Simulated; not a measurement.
# As2Cu2Cs2, a composed functional: a self-consistent calculation at fixed positions

Program: an electronic-structure code (development build), plane waves with its own PAW datasets. The cell is a known structure type with other elements put in, at an estimated volume. It was generated, and needn't be a real material.

## Input

Lengths are in Å, energies in eV and positions fractional. Keys for the starting density, mixing and convergence are left out.

```yaml
crystal:
  lattice:
    - [6.395407, 0.0, 0.0]
    - [3.197703, -5.549769, 0.0]
    - [0.0, 0.0, -5.513992]
  atoms:
    - { symbol: As, position: [0.8739, 0.2522, 0.75] }
    - { symbol: As, position: [0.1261, 0.7478, 0.25] }
    - { symbol: Cu, position: [0.0, 0.0, 0.0] }
    - { symbol: Cu, position: [0.0, 0.0, 0.5] }
    - { symbol: Cs, position: [0.3285, 0.343, 0.75] }
    - { symbol: Cs, position: [0.6715, 0.657, 0.25] }
kpoints:
  mp_grid: { grid: [2, 2, 2], shift: [0, 0, 0] }
magnetization:
  spin_polarized: false
scf:
  occupations: { method: methfessel_paxton, width: 0.0163 }
hamiltonian:
  pseudopotentials: { kind: paw }
  xc: { preset: r2scan0, exx: 0.36 }
basis:
  ecutwfc: 500
```

## Result

The hybrid ran on the mesh above. Its free energy and density were then corrected to a 3×3×3 mesh, by adding the change that an r2SCAN run showed between the two meshes.

- Free energy: -34353.1315 eV per cell, -5725.5219 eV per atom (its zero depends on the PAW datasets)
- Valence electrons: 86
- k-points at the start of the run: 6
- Spin: not polarised

Electrons near each atom are the smooth valence density's integral over a sphere (radii in Å: As 1.40, Cu 1.40, Cs 1.40). The spheres may overlap, only waves up to 11 Å⁻¹ are summed, and the values aren't ionic charges.

| Atom | Electrons |
|---|---|
| As 1 | 15.03 |
| As 2 | 15.03 |
| Cu 3 | 19.58 |
| Cu 4 | 19.58 |
| Cs 5 | 6.69 |
| Cs 6 | 6.69 |

Long-wave Fourier components of the smooth valence density, as its integral over the cell times exp(-iG·r), in electrons:

| h k l | d, Å | Re | Im |
|---|---|---|---|
| 0 1 0 | 5.550 | 27.5 | 0.00 |
| 1 0 0 | 5.541 | 47.7 | 0.00 |
| 1 1 0 | 5.541 | 47.7 | 0.00 |
| 0 1 1 | 3.912 | 31.0 | 0.00 |
| 0 1 -1 | 3.912 | -31.0 | 0.00 |
| 1 1 1 | 3.909 | 8.78 | 0.00 |
| 1 1 -1 | 3.909 | -8.78 | 0.00 |
| 1 0 1 | 3.909 | -8.78 | 0.00 |
| 1 0 -1 | 3.909 | 8.78 | 0.00 |
| 1 2 0 | 3.203 | 21.6 | 0.00 |
| 1 -1 0 | 3.203 | 21.6 | 0.00 |
| 2 1 0 | 3.198 | 58.0 | 0.00 |
| 0 2 0 | 2.775 | 7.21 | 0.00 |
| 2 0 0 | 2.771 | 25.0 | 0.00 |

This state isn't known to be the ground state.
